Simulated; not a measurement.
# Se6Gd2Ba2Hg2, PBE: a self-consistent calculation at fixed positions

Program: an electronic-structure code (development build), plane waves with its own PAW datasets. The cell is a known structure type with other elements put in, then strained and with its atoms displaced. It was generated, and needn't be a real material.

## Input

Lengths are in Å, energies in eV and positions fractional. Keys for the starting density, mixing and convergence are left out.

```yaml
crystal:
  lattice:
    - [4.252643, -0.04671, 0.030439]
    - [2.204149, -6.979331, 0.173783]
    - [-0.077016, 0.240782, -10.671355]
  atoms:
    - { symbol: Se, position: [0.294031, 0.312392, 0.970876] }
    - { symbol: Se, position: [0.647498, 0.708059, 0.468478] }
    - { symbol: Se, position: [0.639556, 0.736013, 0.030151] }
    - { symbol: Se, position: [0.354563, 0.261419, 0.553597] }
    - { symbol: Gd, position: [0.99685, 0.000772, 0.981711] }
    - { symbol: Gd, position: [0.007004, 0.998706, 0.486755] }
    - { symbol: Ba, position: [0.762241, 0.510262, 0.73908] }
    - { symbol: Ba, position: [0.264965, 0.527834, 0.251817] }
    - { symbol: Se, position: [0.111344, 0.848321, 0.756325] }
    - { symbol: Se, position: [0.985506, 0.19124, 0.242783] }
    - { symbol: Hg, position: [0.52344, 0.051605, 0.740485] }
    - { symbol: Hg, position: [0.555209, 0.912132, 0.228913] }
kpoints:
  mp_grid: { grid: [5, 3, 2], shift: [0.5, 0.5, 0.5] }
magnetization:
  spin_polarized: false
scf:
  occupations: { method: fermi_dirac }
  lower_state_search: "off"
hamiltonian:
  pseudopotentials: { kind: paw }
  xc: pbe
basis:
  ecutwfc: 420
```

## Result

- Free energy: -91005.6160 eV per cell, -7583.8013 eV per atom (its zero depends on the PAW datasets)
- Energy extrapolated to zero smearing: -91004.7201 eV per cell
- Valence electrons: 192
- k-points at the start of the run: 15
- Spin: not polarised

Electrons near each atom are the smooth valence density's integral over a sphere (radii in Å: Se 1.40, Gd 1.40, Ba 1.40, Hg 1.40). The spheres may overlap, only waves up to 11 Å⁻¹ are summed, and the values aren't ionic charges.

| Atom | Electrons |
|---|---|
| Se 1 | 14.97 |
| Se 2 | 15.05 |
| Se 3 | 15.19 |
| Se 4 | 15.14 |
| Gd 5 | 15.95 |
| Gd 6 | 15.86 |
| Ba 7 | 7.38 |
| Ba 8 | 7.39 |
| Se 9 | 15.31 |
| Se 10 | 15.09 |
| Hg 11 | 18.77 |
| Hg 12 | 18.74 |

Long-wave Fourier components of the smooth valence density, as its integral over the cell times exp(-iG·r), in electrons:

| h k l | d, Å | Re | Im |
|---|---|---|---|
| 0 0 1 | 10.662 | 2.59 | 2.58 |
| 0 1 0 | 6.949 | 50.7 | 4.44 |
| 0 1 -1 | 5.946 | -2.87 | -2.94 |
| 0 1 1 | 5.705 | 2.94 | 6.83 |
| 0 0 2 | 5.331 | 4.54 | -5.02 |
| 0 1 -2 | 4.325 | -7.87 | 0.79 |
| 0 1 2 | 4.141 | -16.5 | -1.60 |
| 1 1 0 | 4.090 | -20.5 | -7.55 |
| 1 0 0 | 4.041 | -8.15 | -2.36 |
| 1 1 -1 | 3.853 | 19.9 | -3.88 |
| 1 1 1 | 3.786 | -24.6 | 5.03 |
| 1 0 1 | 3.779 | 14.8 | -4.76 |
| 1 0 -1 | 3.779 | -8.19 | 0.50 |
| 0 0 3 | 3.554 | -1.21 | 3.72 |

This state isn't known to be the ground state.
